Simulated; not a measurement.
# Fe6Ge2, r2SCAN: a self-consistent calculation at fixed positions

Program: an electronic-structure code (development build), plane waves with its own PAW datasets. The cell is a slab in vacuum. It was generated, and needn't be a real material.

## Input

Lengths are in Å, energies in eV and positions fractional. Keys for the starting density, mixing and convergence are left out.

```yaml
crystal:
  lattice:
    - [6.537197, 0.0, 0.0]
    - [1.985186, 4.711386, 0.0]
    - [0.0, 0.0, 10.320467]
  atoms:
    - { symbol: Fe, position: [0.425493, 0.797934, 0.056377] }
    - { symbol: Fe, position: [0.579839, 0.958319, 0.238978] }
    - { symbol: Fe, position: [0.149658, 0.126662, 0.201539] }
    - { symbol: Fe, position: [0.851004, 0.101782, 0.08939] }
    - { symbol: Fe, position: [0.139801, 0.714089, 0.187328] }
    - { symbol: Fe, position: [0.553607, 0.477802, 0.252886] }
    - { symbol: Ge, position: [0.392501, 0.324478, 0.050454] }
    - { symbol: Ge, position: [0.812064, 0.548523, 0.091473] }
kpoints:
  mp_grid: { grid: [3, 4, 1], shift: [0.0, 0.5, 0.0] }
magnetization:
  spin_polarized: false
scf:
  occupations: { method: methfessel_paxton, width: 0.0153 }
  lower_state_search: "off"
hamiltonian:
  pseudopotentials: { kind: paw }
  xc: r2scan
basis:
  ecutwfc: 500
```

## Result

- Free energy: -35504.6377 eV per cell, -4438.0797 eV per atom (its zero depends on the PAW datasets)
- Energy extrapolated to zero smearing: -35504.6375 eV per cell
- Valence electrons: 124
- k-points at the start of the run: 6
- Spin: not polarised

Electrons near each atom are the smooth valence density's integral over a sphere (radii in Å: Fe 1.40, Ge 1.40). The spheres may overlap, only waves up to 11 Å⁻¹ are summed, and the values aren't ionic charges.

| Atom | Electrons |
|---|---|
| Fe 1 | 15.71 |
| Fe 2 | 15.50 |
| Fe 3 | 15.74 |
| Fe 4 | 15.69 |
| Fe 5 | 15.76 |
| Fe 6 | 15.48 |
| Ge 7 | 12.93 |
| Ge 8 | 13.18 |

Long-wave Fourier components of the smooth valence density, as its integral over the cell times exp(-iG·r), in electrons:

| h k l | d, Å | Re | Im |
|---|---|---|---|
| 0 0 1 | 10.320 | 63.1 | -85.1 |
| 1 0 0 | 6.024 | -18.0 | -2.28 |
| 1 0 1 | 5.203 | -6.51 | 8.51 |
| 1 0 -1 | 5.203 | -2.61 | -11.1 |
| 0 0 2 | 5.160 | -18.2 | -59.8 |
| 0 1 0 | 4.711 | 4.81 | 3.20 |
| 1 1 0 | 4.701 | 11.7 | -9.21 |
| 0 1 1 | 4.286 | 4.98 | -4.68 |
| 0 1 -1 | 4.286 | -1.94 | 6.29 |
| 1 1 1 | 4.278 | -0.18 | -14.0 |
| 1 1 -1 | 4.278 | 12.0 | 3.08 |
| 1 0 2 | 3.919 | -0.65 | -3.30 |
| 1 0 -2 | 3.919 | 2.35 | 10.9 |
| 0 1 2 | 3.479 | -3.23 | -7.79 |

This state isn't known to be the ground state.
